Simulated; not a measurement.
# P2SCo2, r2SCAN0: a self-consistent calculation at fixed positions

Program: an electronic-structure code (development build), plane waves with its own PAW datasets. The cell is a crystal's, with a point defect. It was generated, and needn't be a real material.

## Input

Lengths are in Å, energies in eV and positions fractional. Keys for the starting density, mixing and convergence are left out.

```yaml
crystal:
  lattice:
    - [0.011065, 3.745695, 0.031486]
    - [3.777837, 0.011065, -0.007199]
    - [1.903155, 1.84031, -4.506968]
  atoms:
    - { symbol: P, position: [0.380796, 0.383848, 0.255014] }
    - { symbol: P, position: [0.553374, 0.626136, 0.778691] }
    - { symbol: S, position: [0.669102, 0.194434, 0.613103] }
    - { symbol: Co, position: [0.252568, 0.824423, 0.463867] }
    - { symbol: Co, position: [0.036206, 0.014982, 0.016909] }
kpoints:
  mp_grid: { grid: [3, 3, 2], shift: [0, 0, 0] }
magnetization:
  spin_polarized: false
scf:
  occupations: { method: fermi_dirac }
hamiltonian:
  pseudopotentials: { kind: paw }
  xc: r2scan0
basis:
  ecutwfc: 500
```

## Result

The hybrid ran on the mesh above. Its free energy and density were then corrected to a 5×5×4 mesh, by adding the change that an r2SCAN run showed between the two meshes.

- Free energy: -12673.9026 eV per cell, -2534.7805 eV per atom (its zero depends on the PAW datasets)
- Valence electrons: 50
- k-points at the start of the run: 10
- Spin: not polarised

Electrons near each atom are the smooth valence density's integral over a sphere (radii in Å: P 1.39, S 1.32, Co 1.39). The spheres may overlap, only waves up to 11 Å⁻¹ are summed, and the values aren't ionic charges.

| Atom | Electrons |
|---|---|
| P 1 | 5.33 |
| P 2 | 5.64 |
| S 3 | 5.96 |
| Co 4 | 17.54 |
| Co 5 | 16.42 |

Long-wave Fourier components of the smooth valence density, as its integral over the cell times exp(-iG·r), in electrons:

| h k l | d, Å | Re | Im |
|---|---|---|---|
| 0 0 1 | 4.519 | -2.37 | -2.37 |
| 0 1 1 | 3.490 | 7.76 | -12.5 |
| 1 0 0 | 3.481 | 7.54 | -14.8 |
| 0 1 0 | 3.481 | 17.4 | 8.00 |
| 1 0 1 | 3.439 | 6.66 | 5.47 |
| 1 1 1 | 2.668 | -0.27 | -1.98 |
| 1 -1 0 | 2.652 | 1.43 | -6.50 |
| 1 0 -1 | 2.367 | 15.9 | 9.05 |
| 0 1 2 | 2.360 | 10.3 | 6.67 |
| 0 1 -1 | 2.351 | 3.56 | -7.42 |
| 1 0 2 | 2.328 | 16.8 | -13.5 |
| 1 1 0 | 2.307 | 21.1 | -7.46 |
| 1 -1 -1 | 2.302 | 22.7 | 3.24 |
| 1 1 2 | 2.288 | 20.9 | -6.56 |

This state isn't known to be the ground state.
